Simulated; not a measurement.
# O9BaTa2Bi2, a composed functional: a self-consistent calculation at fixed positions

Program: an electronic-structure code (development build), plane waves with its own PAW datasets. The cell is disordered. It was generated, and needn't be a real material.

## Input

Lengths are in Å, energies in eV and positions fractional. Keys for the starting density, mixing and convergence are left out.

```yaml
crystal:
  lattice:
    - [5.268599, 1.048373, -0.302065]
    - [-0.843159, 5.980997, -0.877578]
    - [-0.187634, -0.780374, 6.472268]
  atoms:
    - { symbol: O, position: [0.904375, 0.617416, 0.196422] }
    - { symbol: O, position: [0.874614, 0.341621, 0.014548] }
    - { symbol: Ba, position: [0.121116, 0.139873, 0.658173] }
    - { symbol: Ta, position: [0.328269, 0.398133, 0.163606] }
    - { symbol: Ta, position: [0.74799, 0.025406, 0.188311] }
    - { symbol: O, position: [0.66604, 0.628766, 0.37248] }
    - { symbol: O, position: [0.356096, 0.826398, 0.942985] }
    - { symbol: O, position: [0.035753, 0.565753, 0.920607] }
    - { symbol: O, position: [0.02607, 0.856425, 0.908948] }
    - { symbol: O, position: [0.389832, 0.531174, 0.806991] }
    - { symbol: O, position: [0.705268, 0.374496, 0.503984] }
    - { symbol: O, position: [0.679258, 0.367833, 0.777911] }
    - { symbol: Bi, position: [0.642393, 0.856926, 0.713821] }
    - { symbol: Bi, position: [0.064627, 0.609804, 0.540927] }
kpoints:
  mp_grid: { grid: [4, 3, 3], shift: [0.0, 0.5, 0.0] }
magnetization:
  spin_polarized: false
scf:
  occupations: { method: fermi_dirac }
  lower_state_search: "off"
hamiltonian:
  pseudopotentials: { kind: paw }
  xc: { exchange: rpw86, correlation: pbe }
basis:
  ecutwfc: 420
```

## Result

- Free energy: -56104.9543 eV per cell, -4007.4967 eV per atom (its zero depends on the PAW datasets)
- Energy extrapolated to zero smearing: -56104.7893 eV per cell
- Valence electrons: 120
- k-points at the start of the run: 19
- Spin: not polarised

Electrons near each atom are the smooth valence density's integral over a sphere (radii in Å: O 0.95, Ba 1.40, Ta 1.40, Bi 1.40). The spheres may overlap, only waves up to 11 Å⁻¹ are summed, and the values aren't ionic charges.

| Atom | Electrons |
|---|---|
| O 1 | 5.46 |
| O 2 | 5.44 |
| Ba 3 | 7.52 |
| Ta 4 | 10.68 |
| Ta 5 | 10.67 |
| O 6 | 5.55 |
| O 7 | 5.46 |
| O 8 | 5.46 |
| O 9 | 5.54 |
| O 10 | 5.46 |
| O 11 | 5.45 |
| O 12 | 5.38 |
| Bi 13 | 12.89 |
| Bi 14 | 12.97 |

Long-wave Fourier components of the smooth valence density, as its integral over the cell times exp(-iG·r), in electrons:

| h k l | d, Å | Re | Im |
|---|---|---|---|
| 0 0 1 | 6.277 | 6.24 | 11.3 |
| 0 1 0 | 5.896 | -18.3 | 11.4 |
| 1 0 0 | 5.346 | 8.33 | 12.9 |
| 0 1 -1 | 4.964 | 13.9 | -6.89 |
| 1 0 -1 | 4.273 | -5.00 | -4.50 |
| 1 1 0 | 4.037 | -5.06 | 11.8 |
| 1 0 1 | 3.893 | 4.80 | -6.97 |
| 1 -1 0 | 3.888 | -5.91 | 4.65 |
| 1 1 -1 | 3.847 | -4.46 | 0.25 |
| 0 1 1 | 3.843 | -3.20 | 1.45 |
| 1 -1 1 | 3.459 | -3.69 | 1.17 |
| 1 -1 -1 | 3.170 | -2.55 | 10.1 |
| 0 0 2 | 3.138 | -4.23 | -5.79 |
| 0 1 -2 | 3.113 | 0.97 | 6.38 |

This state isn't known to be the ground state.
